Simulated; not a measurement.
# Si2Os2Ce2, r2SCAN: a self-consistent calculation at fixed positions

Program: an electronic-structure code (development build), plane waves with its own PAW datasets. The cell is a known structure type with other elements put in, then strained and with its atoms displaced. It was generated, and needn't be a real material.

## Input

Lengths are in Å, energies in eV and positions fractional. Keys for the starting density, mixing and convergence are left out.

```yaml
crystal:
  lattice:
    - [4.461058, 0.061259, 0.000116]
    - [0.061259, 4.342774, 0.030538]
    - [0.000199, 0.052167, 7.297108]
  atoms:
    - { symbol: Si, position: [0.289837, 0.277032, 0.689707] }
    - { symbol: Si, position: [0.757288, 0.722721, 0.272403] }
    - { symbol: Os, position: [0.705296, 0.277816, 0.501264] }
    - { symbol: Os, position: [0.239664, 0.781477, 0.478307] }
    - { symbol: Ce, position: [0.256968, 0.231421, 0.184945] }
    - { symbol: Ce, position: [0.774607, 0.76866, 0.830242] }
kpoints:
  mp_grid: { grid: [4, 4, 3], shift: [0.0, 0.5, 0.0] }
magnetization:
  spin_polarized: false
scf:
  occupations: { method: fermi_dirac }
  lower_state_search: standard
hamiltonian:
  pseudopotentials: { kind: paw }
  xc: r2scan
basis:
  ecutwfc: 500
```

## Result

- Free energy: -37254.3825 eV per cell, -6209.0637 eV per atom (its zero depends on the PAW datasets)
- Energy extrapolated to zero smearing: -37254.1840 eV per cell
- Valence electrons: 64
- k-points at the start of the run: 24
- Spin: not polarised

Electrons near each atom are the smooth valence density's integral over a sphere (radii in Å: Si 1.40, Os 1.40, Ce 1.40). The spheres may overlap, only waves up to 11 Å⁻¹ are summed, and the values aren't ionic charges.

| Atom | Electrons |
|---|---|
| Si 1 | 3.47 |
| Si 2 | 3.32 |
| Os 3 | 14.77 |
| Os 4 | 14.68 |
| Ce 5 | 9.31 |
| Ce 6 | 9.22 |

Long-wave Fourier components of the smooth valence density, as its integral over the cell times exp(-iG·r), in electrons:

| h k l | d, Å | Re | Im |
|---|---|---|---|
| 0 0 1 | 7.297 | -21.8 | -2.49 |
| 1 0 0 | 4.460 | -2.28 | -0.48 |
| 0 1 0 | 4.341 | 1.22 | -0.06 |
| 1 0 -1 | 3.806 | 12.4 | 0.74 |
| 1 0 1 | 3.805 | -6.58 | 1.70 |
| 0 1 1 | 3.754 | -5.62 | 0.77 |
| 0 1 -1 | 3.708 | 6.61 | 1.42 |
| 0 0 2 | 3.648 | 10.7 | 2.70 |
| 1 1 0 | 3.155 | 7.08 | 1.09 |
| 1 -1 0 | 3.068 | -5.80 | -7.90 |
| 1 1 1 | 2.907 | -22.6 | -0.20 |
| 1 1 -1 | 2.885 | -18.5 | 1.17 |
| 1 -1 -1 | 2.839 | 19.9 | 4.89 |
| 1 0 -2 | 2.824 | 2.50 | -0.57 |

This state isn't known to be the ground state.
